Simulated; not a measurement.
# ThCl6Cs2, a composed functional: a self-consistent calculation at fixed positions

Program: an electronic-structure code (development build), plane waves with its own PAW datasets. The cell is a known structure type with other elements put in, at an estimated volume, with no exact symmetry. It was generated, and needn't be a real material.

## Input

Lengths are in Å, energies in eV and positions fractional. Keys for the starting density, mixing and convergence are left out.

```yaml
crystal:
  lattice:
    - [7.72807929, -0.01964447, -0.03845277]
    - [-3.88105264, 6.68003929, -0.10571676]
    - [-0.0304936, -0.11440971, 5.99340032]
  atoms:
    - { symbol: Th, position: [0.018072, 0.014139, 0.001681] }
    - { symbol: Cl, position: [0.178254, 0.828889, 0.257218] }
    - { symbol: Cl, position: [0.173283, 0.353005, 0.264311] }
    - { symbol: Cl, position: [0.641801, 0.828059, 0.260893] }
    - { symbol: Cl, position: [0.814928, 0.170572, 0.753739] }
    - { symbol: Cl, position: [0.368685, 0.187435, 0.752127] }
    - { symbol: Cl, position: [0.826642, 0.649775, 0.746602] }
    - { symbol: Cs, position: [0.327874, 0.665591, 0.746378] }
    - { symbol: Cs, position: [0.661913, 0.330355, 0.256834] }
kpoints:
  mp_grid: { grid: [3, 3, 3], shift: [0.5, 0.0, 0.5] }
magnetization:
  spin_polarized: false
scf:
  occupations: { method: fermi_dirac }
  lower_state_search: "off"
hamiltonian:
  pseudopotentials: { kind: paw }
  xc: { exchange: rpw86, correlation: lda }
basis:
  ecutwfc: 420
```

## Result

- Free energy: -31714.9774 eV per cell, -3523.8864 eV per atom (its zero depends on the PAW datasets)
- Energy extrapolated to zero smearing: -31714.9774 eV per cell
- Valence electrons: 72
- k-points at the start of the run: 14
- Spin: not polarised

Electrons near each atom are the smooth valence density's integral over a sphere (radii in Å: Th 1.40, Cl 1.28, Cs 1.40). The spheres may overlap, only waves up to 11 Å⁻¹ are summed, and the values aren't ionic charges.

| Atom | Electrons |
|---|---|
| Th 1 | 8.35 |
| Cl 2 | 6.23 |
| Cl 3 | 6.25 |
| Cl 4 | 6.21 |
| Cl 5 | 6.22 |
| Cl 6 | 6.23 |
| Cl 7 | 6.23 |
| Cs 8 | 6.67 |
| Cs 9 | 6.67 |

Long-wave Fourier components of the smooth valence density, as its integral over the cell times exp(-iG·r), in electrons:

| h k l | d, Å | Re | Im |
|---|---|---|---|
| 1 -1 0 | 6.702 | 4.92 | -0.35 |
| 1 0 0 | 6.670 | 4.79 | -0.77 |
| 0 1 0 | 6.667 | 5.92 | -1.00 |
| 0 0 1 | 5.990 | 6.85 | -0.06 |
| 0 1 -1 | 4.542 | 5.84 | -0.33 |
| 1 0 -1 | 4.519 | 8.41 | -0.35 |
| 1 -1 1 | 4.489 | 8.06 | -0.68 |
| 1 -1 -1 | 4.444 | 4.80 | -0.32 |
| 1 0 1 | 4.396 | 4.66 | -0.72 |
| 0 1 1 | 4.374 | 7.94 | -1.49 |
| 2 -1 0 | 3.864 | 5.60 | -0.49 |
| 1 -2 0 | 3.862 | 5.31 | 0.70 |
| 1 1 0 | 3.844 | 5.35 | 0.27 |
| 2 -2 0 | 3.351 | -11.9 | -0.74 |

This state isn't known to be the ground state.
